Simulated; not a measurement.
# F6NbHf, PBEsol with spin-orbit coupling: a self-consistent calculation at fixed positions

Program: an electronic-structure code (development build), plane waves with its own PAW datasets. The cell is a known structure type with other elements put in, at an estimated volume. It was generated, and needn't be a real material.

## Input

Lengths are in Å, energies in eV and positions fractional. Keys for the starting density, mixing and convergence are left out.

```yaml
crystal:
  lattice:
    - [0.0, 4.057478, 4.057478]
    - [4.057478, 0.0, 4.057478]
    - [4.057478, 4.057478, 0.0]
  atoms:
    - { symbol: F, position: [0.24491, 0.24491, 0.75509] }
    - { symbol: F, position: [0.75509, 0.75509, 0.24491] }
    - { symbol: F, position: [0.75509, 0.24491, 0.24491] }
    - { symbol: F, position: [0.24491, 0.75509, 0.75509] }
    - { symbol: F, position: [0.24491, 0.75509, 0.24491] }
    - { symbol: F, position: [0.75509, 0.24491, 0.75509] }
    - { symbol: Nb, position: [0.5, 0.5, 0.5], spin: 1, spin_axis: [0.7397, -0.18385, -0.64734] }
    - { symbol: Hf, position: [0.0, 0.0, 0.0] }
kpoints:
  mp_grid: { grid: [4, 4, 4], shift: [0.0, 0.0, 0.0] }
magnetization:
  noncollinear: true
  spin_orbit: true
scf:
  occupations: { method: cold, width: 0.1069 }
hamiltonian:
  pseudopotentials: { kind: paw_fr }
  xc: pbesol
basis:
  ecutwfc: 420
```

## Result

- Free energy: -24922.3788 eV per cell, -3115.2974 eV per atom (its zero depends on the PAW datasets)
- Energy extrapolated to zero smearing: -24922.3788 eV per cell
- Valence electrons: 81
- k-points at the start of the run: 36
- Spin: spinor wavefunctions
- Total spin moment of the cell: about (2.2, -0.6, -1.9) μB

Electrons near each atom are the smooth valence density's integral over a sphere (radii in Å: F 0.96, Nb 1.40, Hf 1.40). The spheres may overlap, only waves up to 11 Å⁻¹ are summed, and the values aren't ionic charges. The spin moments are the program's own, under a smooth weight round each atom that overlaps its neighbours', so an atom can show some of a neighbour's spin and they needn't add up to the total.

| Atom | Electrons | Spin moment (x, y, z), μB |
|---|---|---|
| F 1 | 6.78 | 0.12, -0.03, -0.10 |
| F 2 | 6.78 | 0.12, -0.03, -0.10 |
| F 3 | 6.78 | 0.12, -0.03, -0.10 |
| F 4 | 6.78 | 0.12, -0.03, -0.10 |
| F 5 | 6.78 | 0.12, -0.03, -0.10 |
| F 6 | 6.78 | 0.12, -0.03, -0.10 |
| Nb 7 | 11.75 | 1.23, -0.31, -1.08 |
| Hf 8 | 24.71 | 0.14, -0.04, -0.12 |

Long-wave Fourier components of the smooth valence density, as its integral over the cell times exp(-iG·r), in electrons:

| h k l | d, Å | Re | Im |
|---|---|---|---|
| 0 0 1 | 4.685 | 12.9 | 0.00 |
| 0 1 0 | 4.685 | 12.9 | 0.00 |
| 1 0 0 | 4.685 | 12.9 | 0.00 |
| 1 1 1 | 4.685 | 12.9 | 0.00 |
| 0 1 1 | 4.058 | 41.4 | 0.00 |
| 1 0 1 | 4.058 | 41.4 | 0.00 |
| 1 1 0 | 4.058 | 41.4 | 0.00 |
| 0 1 -1 | 2.869 | 12.8 | 0.00 |
| 1 0 -1 | 2.869 | 12.8 | 0.00 |
| 1 1 2 | 2.869 | 12.8 | 0.00 |
| 1 2 1 | 2.869 | 12.8 | 0.00 |
| 1 -1 0 | 2.869 | 12.8 | 0.00 |
| 2 1 1 | 2.869 | 12.8 | 0.00 |
| 0 1 2 | 2.447 | 9.28 | 0.00 |

This state isn't known to be the ground state.
